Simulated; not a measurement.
# Ge2Pt2Rb, a composed functional: a self-consistent calculation at fixed positions

Program: an electronic-structure code (development build), plane waves with its own PAW datasets. The cell is a known structure type with other elements put in, at an estimated volume. It was generated, and needn't be a real material.

## Input

Lengths are in Å, energies in eV and positions fractional. Keys for the starting density, mixing and convergence are left out.

```yaml
crystal:
  lattice:
    - [0.0, 4.468213, 0.0]
    - [4.468213, 0.0, 0.0]
    - [2.234107, 2.234107, -5.447204]
  atoms:
    - { symbol: Ge, position: [0.386, 0.386, 0.228] }
    - { symbol: Ge, position: [0.614, 0.614, 0.772] }
    - { symbol: Pt, position: [0.75, 0.25, 0.5] }
    - { symbol: Pt, position: [0.25, 0.75, 0.5] }
    - { symbol: Rb, position: [0.0, 0.0, 0.0] }
kpoints:
  mp_grid: { grid: [4, 4, 4], shift: [0.0, 0.0, 0.5] }
magnetization:
  spin_polarized: false
scf:
  occupations: { method: fermi_dirac }
  lower_state_search: "off"
hamiltonian:
  pseudopotentials: { kind: paw }
  xc: { exchange: rpbe, correlation: pbe }
basis:
  ecutwfc: 420
```

## Result

- Free energy: -36950.0346 eV per cell, -7390.0069 eV per atom (its zero depends on the PAW datasets)
- Energy extrapolated to zero smearing: -36949.9914 eV per cell
- Valence electrons: 73
- k-points at the start of the run: 11
- Spin: not polarised

Electrons near each atom are the smooth valence density's integral over a sphere (radii in Å: Ge 1.40, Pt 1.40, Rb 1.40). The spheres may overlap, only waves up to 11 Å⁻¹ are summed, and the values aren't ionic charges.

| Atom | Electrons |
|---|---|
| Ge 1 | 12.95 |
| Ge 2 | 12.95 |
| Pt 3 | 16.81 |
| Pt 4 | 16.81 |
| Rb 5 | 7.53 |

Long-wave Fourier components of the smooth valence density, as its integral over the cell times exp(-iG·r), in electrons:

| h k l | d, Å | Re | Im |
|---|---|---|---|
| 0 0 1 | 5.447 | -20.5 | 0.00 |
| 0 1 0 | 4.134 | -11.1 | 0.00 |
| 1 0 0 | 4.134 | -11.1 | 0.00 |
| 0 1 1 | 4.134 | -11.1 | 0.00 |
| 1 0 1 | 4.134 | -11.1 | 0.00 |
| 1 -1 0 | 3.159 | 1.53 | 0.00 |
| 1 1 1 | 3.159 | 1.53 | 0.00 |
| 0 1 -1 | 2.818 | 13.9 | 0.00 |
| 1 0 -1 | 2.818 | 13.9 | 0.00 |
| 0 1 2 | 2.818 | 13.9 | 0.00 |
| 1 0 2 | 2.818 | 13.9 | 0.00 |
| 1 1 0 | 2.733 | 25.9 | 0.00 |
| 1 1 2 | 2.733 | 25.9 | 0.00 |
| 1 -1 1 | 2.733 | 25.9 | 0.00 |

This state isn't known to be the ground state.
